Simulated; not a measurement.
# Pd4Ge4Er3, PBE: a self-consistent calculation at fixed positions

Program: an electronic-structure code (development build), plane waves with its own PAW datasets. The cell is a known structure type with other elements put in, then strained and with its atoms displaced. It was generated, and needn't be a real material.

## Input

Lengths are in Å, energies in eV and positions fractional. Keys for the starting density, mixing and convergence are left out.

```yaml
crystal:
  lattice:
    - [-0.040861, 0.122199, 4.118757]
    - [0.104474, -6.868769, -0.194376]
    - [6.847548, 3.264231, -2.030035]
  atoms:
    - { symbol: Pd, position: [0.317583, 0.148579, 0.642256] }
    - { symbol: Pd, position: [0.674879, 0.850123, 0.329984] }
    - { symbol: Pd, position: [0.308807, 0.519579, 0.634785] }
    - { symbol: Pd, position: [0.642536, 0.478215, 0.356604] }
    - { symbol: Ge, position: [0.515919, 0.827309, 0.006495] }
    - { symbol: Ge, position: [0.491834, 0.185358, 0.999917] }
    - { symbol: Ge, position: [0.218324, 0.70348, 0.421358] }
    - { symbol: Ge, position: [0.773447, 0.274569, 0.580126] }
    - { symbol: Er, position: [0.024995, 0.509469, 0.015022] }
    - { symbol: Er, position: [0.093072, 0.117054, 0.256271] }
    - { symbol: Er, position: [0.878159, 0.863202, 0.758833] }
kpoints:
  mp_grid: { grid: [5, 3, 3], shift: [0.0, 0.5, 0.0] }
magnetization:
  spin_polarized: false
scf:
  occupations: { method: fermi_dirac }
  lower_state_search: "off"
hamiltonian:
  pseudopotentials: { kind: paw }
  xc: pbe
basis:
  ecutwfc: 420
```

## Result

- Free energy: -81337.0687 eV per cell, -7394.2790 eV per atom (its zero depends on the PAW datasets)
- Energy extrapolated to zero smearing: -81336.2357 eV per cell
- Valence electrons: 194
- k-points at the start of the run: 23
- Spin: not polarised

Electrons near each atom are the smooth valence density's integral over a sphere (radii in Å: Pd 1.40, Ge 1.40, Er 1.40). The spheres may overlap, only waves up to 11 Å⁻¹ are summed, and the values aren't ionic charges.

| Atom | Electrons |
|---|---|
| Pd 1 | 17.62 |
| Pd 2 | 17.59 |
| Pd 3 | 17.58 |
| Pd 4 | 17.58 |
| Ge 5 | 13.34 |
| Ge 6 | 13.16 |
| Ge 7 | 13.37 |
| Ge 8 | 13.41 |
| Er 9 | 20.03 |
| Er 10 | 20.20 |
| Er 11 | 20.12 |

Long-wave Fourier components of the smooth valence density, as its integral over the cell times exp(-iG·r), in electrons:

| h k l | d, Å | Re | Im |
|---|---|---|---|
| 0 0 1 | 6.876 | -16.0 | -4.50 |
| 0 1 0 | 6.212 | 0.21 | 1.90 |
| 0 1 -1 | 6.064 | 3.73 | 3.88 |
| 1 0 -1 | 3.961 | -0.62 | 1.92 |
| 1 0 0 | 3.921 | -1.04 | -2.04 |
| 0 1 1 | 3.865 | 8.16 | 3.92 |
| 0 1 -2 | 3.759 | 0.02 | -6.98 |
| 1 -1 0 | 3.620 | 9.51 | 5.04 |
| 1 1 -1 | 3.441 | 0.25 | 6.71 |
| 0 0 2 | 3.438 | 2.00 | -2.87 |
| 0 2 -1 | 3.429 | 17.0 | 10.4 |
| 1 -1 -1 | 3.247 | -22.4 | 1.92 |
| 1 -1 1 | 3.162 | -11.1 | -0.77 |
| 0 2 0 | 3.106 | -0.12 | -3.06 |

This state isn't known to be the ground state.
